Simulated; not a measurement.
# Sr2Mo2O8, a composed functional: a self-consistent calculation at fixed positions

Program: an electronic-structure code (development build), plane waves with its own PAW datasets. The cell matches entry 2300460 of the Crystallography Open Database, at 1.019 times its volume per atom.

## Input

Lengths are in Å, energies in eV and positions fractional. Keys for the starting density, mixing and convergence are left out.

```yaml
crystal:
  lattice:
    - [-2.71812941, 2.71812941, 6.05802393]
    - [2.71812941, -2.71812941, 6.05802393]
    - [2.71812941, 2.71812941, -6.05802393]
  atoms:
    - { symbol: Sr, position: [0.875, 0.625, 0.25] }
    - { symbol: Sr, position: [0.125, 0.375, 0.75] }
    - { symbol: Mo, position: [0.375, 0.125, 0.25] }
    - { symbol: Mo, position: [0.625, 0.875, 0.75] }
    - { symbol: O, position: [0.15989, 0.2781, 0.34539] }
    - { symbol: O, position: [0.7781, 0.93271, 0.11821] }
    - { symbol: O, position: [0.43271, 0.8145, 0.15461] }
    - { symbol: O, position: [0.3145, 0.65989, 0.38179] }
    - { symbol: O, position: [0.84011, 0.7219, 0.65461] }
    - { symbol: O, position: [0.2219, 0.06729, 0.88179] }
    - { symbol: O, position: [0.56729, 0.1855, 0.84539] }
    - { symbol: O, position: [0.6855, 0.34011, 0.61821] }
kpoints:
  mp_grid: { grid: [4, 4, 5], shift: [0.0, 0.0, 0.5] }
magnetization:
  spin_polarized: false
scf:
  occupations: { method: fermi_dirac }
  lower_state_search: "off"
hamiltonian:
  pseudopotentials: { kind: paw }
  xc: { exchange: pbe, correlation: pbe }
basis:
  ecutwfc: 420
```

## Result

- Free energy: -21550.8893 eV per cell, -1795.9074 eV per atom (its zero depends on the PAW datasets)
- Energy extrapolated to zero smearing: -21550.8893 eV per cell
- Valence electrons: 96
- k-points at the start of the run: 42
- Spin: not polarised

Electrons near each atom are the smooth valence density's integral over a sphere (radii in Å: Sr 1.40, Mo 1.40, O 0.95). The spheres may overlap, only waves up to 11 Å⁻¹ are summed, and the values aren't ionic charges.

| Atom | Electrons |
|---|---|
| Sr 1 | 8.01 |
| Sr 2 | 8.01 |
| Mo 3 | 14.71 |
| Mo 4 | 14.71 |
| O 5 | 5.78 |
| O 6 | 5.78 |
| O 7 | 5.78 |
| O 8 | 5.78 |
| O 9 | 5.78 |
| O 10 | 5.78 |
| O 11 | 5.78 |
| O 12 | 5.78 |

Long-wave Fourier components of the smooth valence density, as its integral over the cell times exp(-iG·r), in electrons:

| h k l | d, Å | Re | Im |
|---|---|---|---|
| 0 1 0 | 4.960 | 11.6 | 0.00 |
| 0 1 -1 | 4.960 | 11.6 | 0.00 |
| 1 0 0 | 4.960 | -11.6 | 0.00 |
| 1 0 -1 | 4.960 | 11.6 | 0.00 |
| 0 2 -1 | 3.246 | 27.8 | 0.00 |
| 1 1 0 | 3.246 | -27.8 | 0.00 |
| 1 1 -2 | 3.246 | 27.8 | 0.00 |
| 2 0 -1 | 3.246 | -27.8 | 0.00 |
| 1 2 -2 | 3.242 | 12.3 | 0.00 |
| 1 2 -1 | 3.242 | -12.3 | 0.00 |
| 2 1 -2 | 3.242 | -12.3 | 0.00 |
| 2 1 -1 | 3.242 | -12.3 | 0.00 |
| 2 2 -2 | 3.029 | -10.3 | 0.00 |
| 1 -1 1 | 2.718 | -3.05 | 0.00 |

This state isn't known to be the ground state.
